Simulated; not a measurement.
# Rh2Fe2, r2SCAN: a self-consistent calculation at fixed positions

Program: an electronic-structure code (development build), plane waves with its own PAW datasets. The cell is strained, with displaced atoms. It was generated, and needn't be a real material.

## Input

Lengths are in Å, energies in eV and positions fractional. Keys for the starting density, mixing and convergence are left out.

```yaml
crystal:
  lattice:
    - [3.015657, -0.005458, -3.080429]
    - [-0.022753, 2.999714, -0.017294]
    - [2.966041, -0.040047, 3.030813]
  atoms:
    - { symbol: Rh, position: [0.968291, 0.435447, 0.496544], spin: 1.0 }
    - { symbol: Rh, position: [0.500216, 0.380646, 0.962075], spin: 1.0 }
    - { symbol: Fe, position: [0.996717, 0.09037, 0.953398], spin: 4.0 }
    - { symbol: Fe, position: [0.567104, 0.019495, 0.515302], spin: 4.0 }
kpoints:
  mp_grid: { grid: [4, 6, 4], shift: [0.5, 0.0, 0.0] }
magnetization:
  spin_polarized: true
scf:
  occupations: { method: fermi_dirac, width: 0.0176 }
hamiltonian:
  pseudopotentials: { kind: paw }
  xc: r2scan
basis:
  ecutwfc: 500
```

## Result

- Free energy: -21800.6152 eV per cell, -5450.1538 eV per atom (its zero depends on the PAW datasets)
- Energy extrapolated to zero smearing: -21800.6140 eV per cell
- Valence electrons: 66
- k-points at the start of the run: 48
- Spin: collinear
- Total spin moment of the cell: about 8.5 μB

Electrons near each atom are the smooth valence density's integral over a sphere (radii in Å: Rh 1.40, Fe 1.40). The spheres may overlap, only waves up to 11 Å⁻¹ are summed, and the values aren't ionic charges. The spin moments are the program's own, from other spheres that don't overlap.

| Atom | Electrons | Spin moment, μB |
|---|---|---|
| Rh 1 | 16.70 | 0.97 |
| Rh 2 | 16.61 | 0.95 |
| Fe 3 | 16.05 | 3.18 |
| Fe 4 | 16.22 | 3.16 |

Long-wave Fourier components of the smooth valence density, as the integral over the cell of the density times exp(-iG·r), in electrons:

| h k l | d, Å | Re | Im |
|---|---|---|---|
| 1 0 0 | 4.310 | 0.90 | 8.45 |
| 0 0 1 | 4.239 | -0.86 | 8.00 |
| 1 0 -1 | 3.055 | 0.65 | -6.14 |
| 0 1 0 | 2.999 | 3.21 | -19.2 |
| 1 0 1 | 2.990 | -0.18 | -7.03 |
| 0 1 -1 | 2.471 | -3.01 | -8.34 |
| 1 -1 0 | 2.465 | -3.47 | 4.28 |
| 1 1 0 | 2.458 | -0.81 | 0.96 |
| 0 1 1 | 2.427 | 3.04 | -4.19 |
| 2 0 0 | 2.155 | 29.1 | -3.45 |
| 1 1 -1 | 2.153 | 26.7 | -2.84 |
| 1 -1 1 | 2.134 | 27.4 | -1.52 |
| 1 -1 -1 | 2.128 | 28.3 | -6.94 |
| 0 0 2 | 2.120 | 29.7 | 6.81 |

This state isn't known to be the ground state.
